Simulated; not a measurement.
# Au2Ca2B2, a composed functional: a self-consistent calculation at fixed positions

Program: an electronic-structure code (development build), plane waves with its own PAW datasets. The cell is a known structure type with other elements put in, at an estimated volume. It was generated, and needn't be a real material.

## Input

Lengths are in Å, energies in eV and positions fractional. Keys for the starting density, mixing and convergence are left out.

```yaml
crystal:
  lattice:
    - [2.053771, 3.557233, 0.0]
    - [-2.053771, 3.557233, 0.0]
    - [0.0, 0.0, 6.94608]
  atoms:
    - { symbol: Au, position: [0.3333, 0.3334, 0.25] }
    - { symbol: Au, position: [0.6666, 0.6667, 0.75] }
    - { symbol: Ca, position: [0.0, 0.0, 0.0] }
    - { symbol: Ca, position: [0.0, 0.0, 0.5] }
    - { symbol: B, position: [0.3333, 0.3334, 0.75] }
    - { symbol: B, position: [0.6666, 0.6667, 0.25] }
kpoints:
  mp_grid: { grid: [3, 3, 2], shift: [0, 0, 0] }
magnetization:
  spin_polarized: false
scf:
  occupations: { method: gaussian, width: 0.0543 }
hamiltonian:
  pseudopotentials: { kind: paw }
  xc:
    exchange: pbe
    correlation: pbe
    exx: { coeff: 0.2, omega: 0.165 }
basis:
  ecutwfc: 420
```

## Result

The hybrid ran on the mesh above. Its free energy and density were then corrected to a 5×5×3 mesh, by adding the change that a PBE run showed between the two meshes.

- Free energy: -30249.8148 eV per cell, -5041.6358 eV per atom (its zero depends on the PAW datasets)
- Valence electrons: 64
- k-points at the start of the run: 8
- Spin: not polarised

Electrons near each atom are the smooth valence density's integral over a sphere (radii in Å: Au 1.40, Ca 1.40, B 1.15). The spheres may overlap, only waves up to 11 Å⁻¹ are summed, and the values aren't ionic charges.

| Atom | Electrons |
|---|---|
| Au 1 | 18.05 |
| Au 2 | 18.05 |
| Ca 3 | 8.59 |
| Ca 4 | 8.59 |
| B 5 | 2.46 |
| B 6 | 2.46 |

Long-wave Fourier components of the smooth valence density, as its integral over the cell times exp(-iG·r), in electrons:

| h k l | d, Å | Re | Im |
|---|---|---|---|
| 0 1 0 | 3.557 | -2.17 | 0.00 |
| 1 0 0 | 3.557 | -2.17 | 0.00 |
| 1 1 0 | 3.557 | -2.16 | 0.00 |
| 0 0 2 | 3.473 | -17.1 | 0.00 |
| 0 1 1 | 3.166 | -18.7 | 0.01 |
| 0 1 -1 | 3.166 | 18.7 | -0.01 |
| 1 0 1 | 3.166 | -18.7 | -0.01 |
| 1 0 -1 | 3.166 | 18.7 | 0.01 |
| 1 1 1 | 3.166 | 18.7 | 0.00 |
| 1 1 -1 | 3.166 | -18.7 | 0.00 |
| 0 1 2 | 2.485 | 19.9 | 0.00 |
| 0 1 -2 | 2.485 | 19.9 | 0.00 |
| 1 0 2 | 2.485 | 19.9 | 0.00 |
| 1 0 -2 | 2.485 | 19.9 | 0.00 |

This state isn't known to be the ground state.
